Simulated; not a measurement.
# Bi4Ce2Au2, r2SCAN: a self-consistent calculation at fixed positions

Program: an electronic-structure code (development build), plane waves with its own PAW datasets. The cell is strained, with displaced atoms. It was generated, and needn't be a real material.

## Input

Lengths are in Å, energies in eV and positions fractional. Keys for the starting density, mixing and convergence are left out.

```yaml
crystal:
  lattice:
    - [4.658086, 0.205564, -0.038407]
    - [0.205564, 4.638594, -0.071654]
    - [-0.082468, -0.153857, 9.749811]
  atoms:
    - { symbol: Bi, position: [0.261509, 0.24412, 0.808632] }
    - { symbol: Bi, position: [0.745408, 0.744227, 0.182628] }
    - { symbol: Ce, position: [0.766459, 0.731242, 0.763079], spin: 1.0 }
    - { symbol: Ce, position: [0.242177, 0.261279, 0.251991], spin: -1.0 }
    - { symbol: Bi, position: [0.757158, 0.240164, 0.491322] }
    - { symbol: Bi, position: [0.262791, 0.810414, 0.495424] }
    - { symbol: Au, position: [0.761666, 0.248674, 0.006376] }
    - { symbol: Au, position: [0.236863, 0.761348, 0.985333] }
kpoints:
  mp_grid: { grid: [4, 4, 2], shift: [0.5, 0.0, 0.0] }
magnetization:
  spin_polarized: true
scf:
  occupations: { method: gaussian, width: 0.1791 }
hamiltonian:
  pseudopotentials: { kind: paw }
  xc: r2scan
basis:
  ecutwfc: 500
```

## Result

- Free energy: -89155.3587 eV per cell, -11144.4198 eV per atom (its zero depends on the PAW datasets)
- Energy extrapolated to zero smearing: -89155.3357 eV per cell
- Valence electrons: 122
- k-points at the start of the run: 16
- Spin: collinear
- Total spin moment of the cell: about 0.0 μB

Electrons near each atom are the smooth valence density's integral over a sphere (radii in Å: Bi 1.40, Ce 1.40, Au 1.40). The spheres may overlap, only waves up to 11 Å⁻¹ are summed, and the values aren't ionic charges. The spin moments are the program's own, from other spheres that don't overlap.

| Atom | Electrons | Spin moment, μB |
|---|---|---|
| Bi 1 | 12.97 | -0.01 |
| Bi 2 | 12.97 | 0.01 |
| Ce 3 | 9.33 | 0.97 |
| Ce 4 | 9.35 | -0.97 |
| Bi 5 | 12.96 | -0.01 |
| Bi 6 | 12.95 | 0.01 |
| Au 7 | 17.90 | 0.00 |
| Au 8 | 17.91 | 0.00 |

Long-wave Fourier components of the smooth valence density, as its integral over the cell times exp(-iG·r), in electrons:

| h k l | d, Å | Re | Im |
|---|---|---|---|
| 0 0 1 | 9.745 | 19.7 | 0.03 |
| 0 0 2 | 4.873 | 21.9 | 4.18 |
| 1 0 0 | 4.644 | 2.07 | 0.03 |
| 0 1 0 | 4.623 | 4.60 | -0.86 |
| 0 1 -1 | 4.227 | -6.68 | 1.55 |
| 1 0 -1 | 4.216 | -5.29 | 1.27 |
| 1 0 1 | 4.169 | 9.92 | 1.27 |
| 0 1 1 | 4.129 | -0.17 | 2.13 |
| 1 1 0 | 3.431 | 14.0 | -4.81 |
| 0 1 -2 | 3.406 | -3.14 | -0.79 |
| 1 0 -2 | 3.387 | -13.4 | 0.94 |
| 1 0 2 | 3.337 | 16.2 | 0.93 |
| 0 1 2 | 3.305 | 14.4 | 0.76 |
| 1 1 -1 | 3.270 | 2.52 | 3.09 |

This state isn't known to be the ground state. An open f shell has many self-consistent states, and a run often ends in a higher one.
